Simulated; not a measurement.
# Ir2Cr6, PBE: a self-consistent calculation at fixed positions

Program: an electronic-structure code (development build), plane waves with its own PAW datasets. The cell is strained, with displaced atoms. It was generated, and needn't be a real material.

## Input

Lengths are in Å, energies in eV and positions fractional. Keys for the starting density, mixing and convergence are left out.

```yaml
crystal:
  lattice:
    - [4.791486, -0.045676, -0.053646]
    - [-0.045676, 4.735473, 0.015731]
    - [-0.053646, 0.015731, 4.671272]
  atoms:
    - { symbol: Ir, position: [0.000817, 0.987165, 0.998542] }
    - { symbol: Ir, position: [0.482406, 0.491622, 0.508028] }
    - { symbol: Cr, position: [0.245328, 0.963163, 0.487336] }
    - { symbol: Cr, position: [0.489457, 0.744509, 0.989102] }
    - { symbol: Cr, position: [0.791923, 0.011858, 0.490861] }
    - { symbol: Cr, position: [0.502906, 0.260637, 0.978344] }
    - { symbol: Cr, position: [0.979028, 0.513966, 0.771332] }
    - { symbol: Cr, position: [0.019991, 0.503186, 0.257243] }
kpoints:
  mp_grid: { grid: [4, 4, 4], shift: [0.0, 0.0, 0.5] }
magnetization:
  spin_polarized: false
scf:
  occupations: { method: fermi_dirac }
  lower_state_search: "off"
hamiltonian:
  pseudopotentials: { kind: paw }
  xc: pbe
basis:
  ecutwfc: 420
```

## Result

- Free energy: -44136.9197 eV per cell, -5517.1150 eV per atom (its zero depends on the PAW datasets)
- Energy extrapolated to zero smearing: -44136.7197 eV per cell
- Valence electrons: 118
- k-points at the start of the run: 32
- Spin: not polarised

Electrons near each atom are the smooth valence density's integral over a sphere (radii in Å: Ir 1.40, Cr 1.40). The spheres may overlap, only waves up to 11 Å⁻¹ are summed, and the values aren't ionic charges.

| Atom | Electrons |
|---|---|
| Ir 1 | 16.27 |
| Ir 2 | 16.22 |
| Cr 3 | 13.85 |
| Cr 4 | 13.75 |
| Cr 5 | 13.75 |
| Cr 6 | 13.73 |
| Cr 7 | 13.82 |
| Cr 8 | 13.81 |

Long-wave Fourier components of the smooth valence density, as its integral over the cell times exp(-iG·r), in electrons:

| h k l | d, Å | Re | Im |
|---|---|---|---|
| 1 0 0 | 4.790 | 3.34 | -2.47 |
| 0 1 0 | 4.735 | -1.52 | 3.49 |
| 0 0 1 | 4.670 | 0.97 | 1.50 |
| 1 -1 0 | 3.400 | 2.20 | -1.43 |
| 1 0 -1 | 3.382 | 2.59 | 4.06 |
| 1 1 0 | 3.336 | 9.55 | 3.41 |
| 0 1 1 | 3.336 | 0.28 | -1.71 |
| 0 1 -1 | 3.314 | -0.08 | 1.90 |
| 1 0 1 | 3.307 | -2.99 | -1.53 |
| 1 -1 -1 | 2.776 | -3.80 | -2.47 |
| 1 1 -1 | 2.729 | -5.05 | -1.08 |
| 1 -1 1 | 2.722 | 2.65 | -0.71 |
| 1 1 1 | 2.700 | -3.44 | -0.41 |
| 2 0 0 | 2.395 | 31.3 | 5.92 |

This state isn't known to be the ground state.
